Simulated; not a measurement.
# Mg4Tl4, PBE: a self-consistent calculation at fixed positions

Program: an electronic-structure code (development build), plane waves with its own PAW datasets. The cell is disordered. It was generated, and needn't be a real material.

## Input

Lengths are in Å, energies in eV and positions fractional. Keys for the starting density, mixing and convergence are left out.

```yaml
crystal:
  lattice:
    - [6.344904, 0.183875, -0.678357]
    - [0.206969, 5.720889, 0.825062]
    - [0.166552, -0.843471, 5.434161]
  atoms:
    - { symbol: Mg, position: [0.357059, 0.611249, 0.034996] }
    - { symbol: Mg, position: [0.837904, 0.27718, 0.57153] }
    - { symbol: Mg, position: [0.902662, 0.571228, 0.984005] }
    - { symbol: Mg, position: [0.63494, 0.970165, 0.877422] }
    - { symbol: Tl, position: [0.022305, 0.097599, 0.140534] }
    - { symbol: Tl, position: [0.213645, 0.989216, 0.683329] }
    - { symbol: Tl, position: [0.455922, 0.173202, 0.301123] }
    - { symbol: Tl, position: [0.842474, 0.766127, 0.465106] }
kpoints:
  mp_grid: { grid: [3, 3, 4], shift: [0.5, 0.5, 0.5] }
magnetization:
  spin_polarized: false
scf:
  occupations: { method: fermi_dirac, width: 0.0278 }
  lower_state_search: "off"
hamiltonian:
  pseudopotentials: { kind: paw }
  xc: pbe
basis:
  ecutwfc: 420
```

## Result

- Free energy: -53469.3714 eV per cell, -6683.6714 eV per atom (its zero depends on the PAW datasets)
- Energy extrapolated to zero smearing: -53469.3679 eV per cell
- Valence electrons: 92
- k-points at the start of the run: 18
- Spin: not polarised

Electrons near each atom are the smooth valence density's integral over a sphere (radii in Å: Mg 1.40, Tl 1.40). The spheres may overlap, only waves up to 11 Å⁻¹ are summed, and the values aren't ionic charges.

| Atom | Electrons |
|---|---|
| Mg 1 | 8.80 |
| Mg 2 | 9.01 |
| Mg 3 | 8.94 |
| Mg 4 | 9.01 |
| Tl 5 | 11.46 |
| Tl 6 | 11.43 |
| Tl 7 | 11.39 |
| Tl 8 | 11.42 |

Long-wave Fourier components of the smooth valence density, as its integral over the cell times exp(-iG·r), in electrons:

| h k l | d, Å | Re | Im |
|---|---|---|---|
| 1 0 0 | 6.356 | 9.43 | 6.46 |
| 0 1 0 | 5.777 | 18.0 | -1.83 |
| 0 0 1 | 5.484 | 4.36 | -1.93 |
| 1 1 0 | 4.382 | -4.61 | -2.79 |
| 1 0 -1 | 4.324 | -0.64 | -9.43 |
| 1 -1 0 | 4.176 | 0.10 | -7.06 |
| 1 0 1 | 3.999 | -5.73 | -5.12 |
| 0 1 -1 | 3.989 | -0.38 | 3.03 |
| 0 1 1 | 3.966 | -14.2 | 10.7 |
| 1 1 -1 | 3.526 | -7.83 | 0.68 |
| 1 -1 -1 | 3.401 | -1.05 | 24.4 |
| 1 1 1 | 3.329 | 9.10 | 1.11 |
| 1 -1 1 | 3.249 | -4.27 | 3.74 |
| 2 0 0 | 3.178 | 0.51 | 18.4 |

This state isn't known to be the ground state.
